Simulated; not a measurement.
# LiPtGa2, a composed functional: a self-consistent calculation at fixed positions

Program: an electronic-structure code (development build), plane waves with its own PAW datasets. The cell is a known structure type with other elements put in, at an estimated volume, with no exact symmetry. It was generated, and needn't be a real material.

## Input

Lengths are in Å, energies in eV and positions fractional. Keys for the starting density, mixing and convergence are left out.

```yaml
crystal:
  lattice:
    - [-0.04351066, 3.11479174, 3.10924925]
    - [2.95256462, 0.087718, 2.97802159]
    - [3.03205411, 3.06305256, 0.00822851]
  atoms:
    - { symbol: Li, position: [0.006515, 0.01085, 0.970071] }
    - { symbol: Pt, position: [0.471871, 0.516844, 0.49535] }
    - { symbol: Ga, position: [0.239338, 0.25461, 0.249761] }
    - { symbol: Ga, position: [0.767594, 0.761858, 0.751113] }
kpoints:
  mp_grid: { grid: [5, 5, 5], shift: [0.0, 0.5, 0.0] }
magnetization:
  spin_polarized: false
scf:
  occupations: { method: fermi_dirac }
  lower_state_search: "off"
hamiltonian:
  pseudopotentials: { kind: paw }
  xc: { exchange: r2scan, correlation: pbesol }
basis:
  ecutwfc: 500
```

## Result

- Free energy: -20349.0049 eV per cell, -5087.2512 eV per atom (its zero depends on the PAW datasets)
- Energy extrapolated to zero smearing: -20348.9951 eV per cell
- Valence electrons: 47
- k-points at the start of the run: 63
- Spin: not polarised

Electrons near each atom are the smooth valence density's integral over a sphere (radii in Å: Li 1.40, Pt 1.40, Ga 1.40). The spheres may overlap, only waves up to 11 Å⁻¹ are summed, and the values aren't ionic charges.

| Atom | Electrons |
|---|---|
| Li 1 | 3.07 |
| Pt 2 | 17.30 |
| Ga 3 | 12.27 |
| Ga 4 | 12.27 |

Long-wave Fourier components of the smooth valence density, as its integral over the cell times exp(-iG·r), in electrons:

| h k l | d, Å | Re | Im |
|---|---|---|---|
| 1 0 0 | 3.588 | -8.61 | -2.37 |
| 1 1 1 | 3.520 | -12.6 | -0.92 |
| 0 0 1 | 3.509 | -10.3 | 0.03 |
| 0 1 0 | 3.387 | -9.61 | 1.13 |
| 1 0 1 | 3.042 | -5.58 | 3.00 |
| 1 1 0 | 3.035 | -5.29 | 1.91 |
| 0 1 1 | 3.012 | -5.44 | 0.39 |
| 2 1 1 | 2.200 | 23.2 | 0.66 |
| 1 0 -1 | 2.183 | 23.5 | 0.45 |
| 1 1 2 | 2.155 | 23.1 | 0.17 |
| 1 -1 0 | 2.126 | 22.7 | 2.42 |
| 0 1 -1 | 2.101 | 22.6 | -2.01 |
| 1 2 1 | 2.095 | 22.4 | -1.84 |
| 2 1 0 | 1.872 | -6.59 | -1.33 |

This state isn't known to be the ground state.
